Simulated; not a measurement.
# SiS, r2SCAN: a self-consistent calculation at fixed positions

Program: an electronic-structure code (development build), plane waves with its own PAW datasets. The cell is a crystal's, with a point defect. It was generated, and needn't be a real material.

## Input

Lengths are in Å, energies in eV and positions fractional. Keys for the starting density, mixing and convergence are left out.

```yaml
crystal:
  lattice:
    - [-0.015533, 2.808221, 2.609314]
    - [2.639817, 0.071715, 2.522066]
    - [2.623861, 2.705018, 0.08767]
  atoms:
    - { symbol: Si, position: [0.018536, 0.987668, 0.995737] }
    - { symbol: S, position: [0.493747, 0.490787, 0.510041] }
kpoints:
  mp_grid: { grid: [6, 6, 6], shift: [0.5, 0.0, 0.0] }
magnetization:
  spin_polarized: false
scf:
  occupations: { method: cold, width: 0.041 }
  lower_state_search: "off"
hamiltonian:
  pseudopotentials: { kind: paw }
  xc: r2scan
basis:
  ecutwfc: 500
```

## Result

- Free energy: -1544.5629 eV per cell, -772.2815 eV per atom (its zero depends on the PAW datasets)
- Energy extrapolated to zero smearing: -1544.5629 eV per cell
- Valence electrons: 10
- k-points at the start of the run: 108
- Spin: not polarised

Electrons near each atom are the smooth valence density's integral over a sphere (radii in Å: Si 1.40, S 1.32). The spheres may overlap, only waves up to 11 Å⁻¹ are summed, and the values aren't ionic charges.

| Atom | Electrons |
|---|---|
| Si 1 | 2.98 |
| S 2 | 5.34 |

Long-wave Fourier components of the smooth valence density, as the integral over the cell of the density times exp(-iG·r), in electrons:

| h k l | d, Å | Re | Im |
|---|---|---|---|
| 1 0 0 | 3.107 | -1.69 | -0.22 |
| 1 1 1 | 3.085 | -1.65 | -0.10 |
| 0 1 0 | 2.972 | -1.60 | -0.08 |
| 0 0 1 | 2.949 | -1.58 | 0.18 |
| 1 0 1 | 2.716 | 2.84 | -0.10 |
| 0 1 1 | 2.639 | 2.66 | 0.04 |
| 1 1 0 | 2.518 | 2.30 | 0.18 |
| 2 1 1 | 1.911 | 0.56 | 0.07 |
| 1 -1 0 | 1.904 | 0.56 | 0.01 |
| 1 1 2 | 1.882 | 0.52 | -0.02 |
| 1 2 1 | 1.823 | 0.33 | 0.04 |
| 1 0 -1 | 1.821 | 0.32 | 0.07 |
| 0 1 -1 | 1.788 | 0.25 | 0.04 |
| 2 0 1 | 1.659 | -0.31 | 0.01 |

This state isn't known to be the ground state.
